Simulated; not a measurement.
# Sb2Te4Sn, PBE: a self-consistent calculation at fixed positions

Program: an electronic-structure code (development build), plane waves with its own PAW datasets. The cell is a slab in vacuum. It was generated, and needn't be a real material.

## Input

Lengths are in Å, energies in eV and positions fractional. Keys for the starting density, mixing and convergence are left out.

```yaml
crystal:
  lattice:
    - [13.755008, 0.0, 0.0]
    - [-0.532909, -4.333138, 0.0]
    - [0.0, 0.0, 12.666641]
  atoms:
    - { symbol: Sb, position: [0.296205, 0.901528, 0.235125] }
    - { symbol: Sb, position: [0.675251, 0.084301, 0.275806] }
    - { symbol: Te, position: [0.39706, 0.439044, 0.136131] }
    - { symbol: Te, position: [0.545335, 0.919486, 0.054274] }
    - { symbol: Sn, position: [0.987697, 0.146739, 0.091761] }
    - { symbol: Te, position: [0.837322, 0.694581, 0.188466] }
    - { symbol: Te, position: [0.159004, 0.767287, 0.023331] }
kpoints:
  mp_grid: { grid: [2, 4, 1], shift: [0.5, 0.5, 0.0] }
magnetization:
  spin_polarized: false
scf:
  occupations: { method: fermi_dirac }
  lower_state_search: "off"
hamiltonian:
  pseudopotentials: { kind: paw }
  xc: pbe
basis:
  ecutwfc: 420
```

## Result

- Free energy: -46909.8307 eV per cell, -6701.4044 eV per atom (its zero depends on the PAW datasets)
- Energy extrapolated to zero smearing: -46909.7370 eV per cell
- Valence electrons: 108
- k-points at the start of the run: 4
- Spin: not polarised

Electrons near each atom are the smooth valence density's integral over a sphere (radii in Å: Sb 1.40, Te 1.40, Sn 1.40). The spheres may overlap, only waves up to 11 Å⁻¹ are summed, and the values aren't ionic charges.

| Atom | Electrons |
|---|---|
| Sb 1 | 12.93 |
| Sb 2 | 12.76 |
| Te 3 | 14.01 |
| Te 4 | 13.93 |
| Sn 5 | 11.97 |
| Te 6 | 13.96 |
| Te 7 | 13.92 |

Long-wave Fourier components of the smooth valence density, as its integral over the cell times exp(-iG·r), in electrons:

| h k l | d, Å | Re | Im |
|---|---|---|---|
| 1 0 0 | 13.652 | -8.04 | -4.73 |
| 0 0 1 | 12.667 | 56.1 | -69.2 |
| 1 0 1 | 9.286 | 5.11 | -3.46 |
| 1 0 -1 | 9.286 | -3.13 | -20.5 |
| 2 0 0 | 6.826 | -3.39 | 4.07 |
| 0 0 2 | 6.333 | -7.86 | -45.6 |
| 2 0 1 | 6.009 | 30.0 | 9.23 |
| 2 0 -1 | 6.009 | 0.46 | -14.0 |
| 1 0 2 | 5.745 | 1.19 | -13.4 |
| 1 0 -2 | 5.745 | 12.9 | -13.6 |
| 2 0 2 | 4.643 | 44.7 | -37.1 |
| 2 0 -2 | 4.643 | 9.33 | -7.95 |
| 3 0 0 | 4.551 | 2.18 | 5.01 |
| 0 1 0 | 4.333 | 21.4 | 17.4 |

This state isn't known to be the ground state.
